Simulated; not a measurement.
# Se, PBE: a self-consistent calculation at fixed positions

Program: an electronic-structure code (development build), plane waves with its own PAW datasets. The system is an isolated atom, molecule or cluster in a periodic box.

## Input

Lengths are in Å, energies in eV and positions fractional. Keys for the starting density, mixing and convergence are left out.

```yaml
crystal:
  lattice:
    - [7.883941, 0.0, 0.0]
    - [0.0, 7.883941, 0.0]
    - [0.0, 0.0, 7.883941]
  atoms:
    - { symbol: Se, position: [0.5, 0.5, 0.5], spin: 1.0 }
kpoints:
  mp_grid: { grid: [1, 1, 1], shift: [0.0, 0.0, 0.0] }
magnetization:
  spin_polarized: true
scf:
  occupations: { method: fermi_dirac }
hamiltonian:
  pseudopotentials: { kind: paw }
  xc: pbe
basis:
  ecutwfc: 420
total_charge: -1
```

## Result

- Free energy: -5470.2128 eV per cell, -5470.2128 eV per atom (its zero depends on the PAW datasets)
- Energy extrapolated to zero smearing: -5470.1162 eV per cell
- Valence electrons: 17
- k-points at the start of the run: 1
- Spin: collinear
- Total spin moment of the cell: about 1.0 μB

Electrons near each atom are the smooth valence density's integral over a sphere (radii in Å: Se 1.40). The spheres may overlap, only waves up to 11 Å⁻¹ are summed, and the values aren't ionic charges. The spin moments are the program's own, from other spheres that don't overlap.

| Atom | Electrons | Spin moment, μB |
|---|---|---|
| Se 1 | 14.73 | 0.99 |

Long-wave Fourier components of the smooth valence density, as its integral over the cell times exp(-iG·r), in electrons:

| h k l | d, Å | Re | Im |
|---|---|---|---|
| 0 0 1 | 7.884 | -15.6 | 0.00 |
| 0 1 0 | 7.884 | -15.6 | 0.00 |
| 1 0 0 | 7.884 | -15.6 | 0.00 |
| 0 1 1 | 5.575 | 14.4 | 0.00 |
| 0 1 -1 | 5.575 | 14.4 | 0.00 |
| 1 0 1 | 5.575 | 14.4 | 0.00 |
| 1 0 -1 | 5.575 | 14.4 | 0.00 |
| 1 1 0 | 5.575 | 14.4 | 0.00 |
| 1 -1 0 | 5.575 | 14.4 | 0.00 |
| 1 1 1 | 4.552 | -13.4 | 0.00 |
| 1 1 -1 | 4.552 | -13.4 | 0.00 |
| 1 -1 1 | 4.552 | -13.4 | 0.00 |
| 1 -1 -1 | 4.552 | -13.4 | 0.00 |
| 0 0 2 | 3.942 | 12.6 | 0.00 |

This state isn't known to be the ground state.
